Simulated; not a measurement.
# Ga4Ca4N4, PBE: a self-consistent calculation at fixed positions

Program: an electronic-structure code (development build), plane waves with its own PAW datasets. The cell is strained, with displaced atoms. It was generated, and needn't be a real material.

## Input

Lengths are in Å, energies in eV and positions fractional. Keys for the starting density, mixing and convergence are left out.

```yaml
crystal:
  lattice:
    - [7.035232, -0.013474, 0.016223]
    - [-0.006737, 3.50747, 0.028652]
    - [3.534789, 0.053921, 7.463426]
  atoms:
    - { symbol: Ga, position: [0.435173, 0.512298, 0.062179] }
    - { symbol: Ga, position: [0.949661, 0.52242, 0.072577] }
    - { symbol: Ga, position: [0.280218, 0.017941, 0.922919] }
    - { symbol: Ga, position: [0.782871, 0.988086, 0.938638] }
    - { symbol: Ca, position: [0.180747, 0.524521, 0.64434] }
    - { symbol: Ca, position: [0.677853, 0.489293, 0.644742] }
    - { symbol: Ca, position: [0.085771, 0.017666, 0.346042] }
    - { symbol: Ca, position: [0.555568, 0.984062, 0.373213] }
    - { symbol: "N", position: [0.313861, 0.482304, 0.341062] }
    - { symbol: "N", position: [0.8302, 0.537981, 0.333664] }
    - { symbol: "N", position: [0.413478, 0.961349, 0.677646] }
    - { symbol: "N", position: [0.90376, 0.042305, 0.669828] }
kpoints:
  mp_grid: { grid: [3, 5, 3], shift: [0.5, 0.5, 0.0] }
magnetization:
  spin_polarized: false
scf:
  occupations: { method: fermi_dirac }
  lower_state_search: "off"
hamiltonian:
  pseudopotentials: { kind: paw }
  xc: pbe
basis:
  ecutwfc: 420
```

## Result

- Free energy: -23942.7338 eV per cell, -1995.2278 eV per atom (its zero depends on the PAW datasets)
- Energy extrapolated to zero smearing: -23942.7010 eV per cell
- Valence electrons: 112
- k-points at the start of the run: 23
- Spin: not polarised

Electrons near each atom are the smooth valence density's integral over a sphere (radii in Å: Ga 1.40, Ca 1.40, N 1.02). The spheres may overlap, only waves up to 11 Å⁻¹ are summed, and the values aren't ionic charges.

| Atom | Electrons |
|---|---|
| Ga 1 | 12.14 |
| Ga 2 | 12.28 |
| Ga 3 | 12.49 |
| Ga 4 | 12.17 |
| Ca 5 | 8.74 |
| Ca 6 | 8.76 |
| Ca 7 | 8.74 |
| Ca 8 | 8.71 |
| N 9 | 4.79 |
| N 10 | 4.77 |
| N 11 | 4.88 |
| N 12 | 4.75 |

Long-wave Fourier components of the smooth valence density, as its integral over the cell times exp(-iG·r), in electrons:

| h k l | d, Å | Re | Im |
|---|---|---|---|
| 0 0 1 | 7.455 | 12.2 | 0.91 |
| 1 0 1 | 6.374 | 0.74 | -2.02 |
| 1 0 0 | 6.351 | 0.05 | -2.51 |
| 1 0 2 | 4.068 | 0.34 | -0.29 |
| 1 0 -1 | 4.050 | 1.97 | 1.70 |
| 0 0 2 | 3.727 | 12.2 | 0.83 |
| 2 0 1 | 3.518 | -0.93 | 5.33 |
| 0 1 0 | 3.507 | -0.07 | 2.67 |
| 0 1 1 | 3.194 | 1.21 | 10.5 |
| 2 0 2 | 3.187 | 2.92 | -4.91 |
| 2 0 0 | 3.175 | -4.91 | 13.6 |
| 0 1 -1 | 3.154 | -0.80 | -8.31 |
| 1 -1 0 | 3.084 | 0.45 | 0.80 |
| 1 1 1 | 3.077 | -0.05 | 5.65 |

This state isn't known to be the ground state.
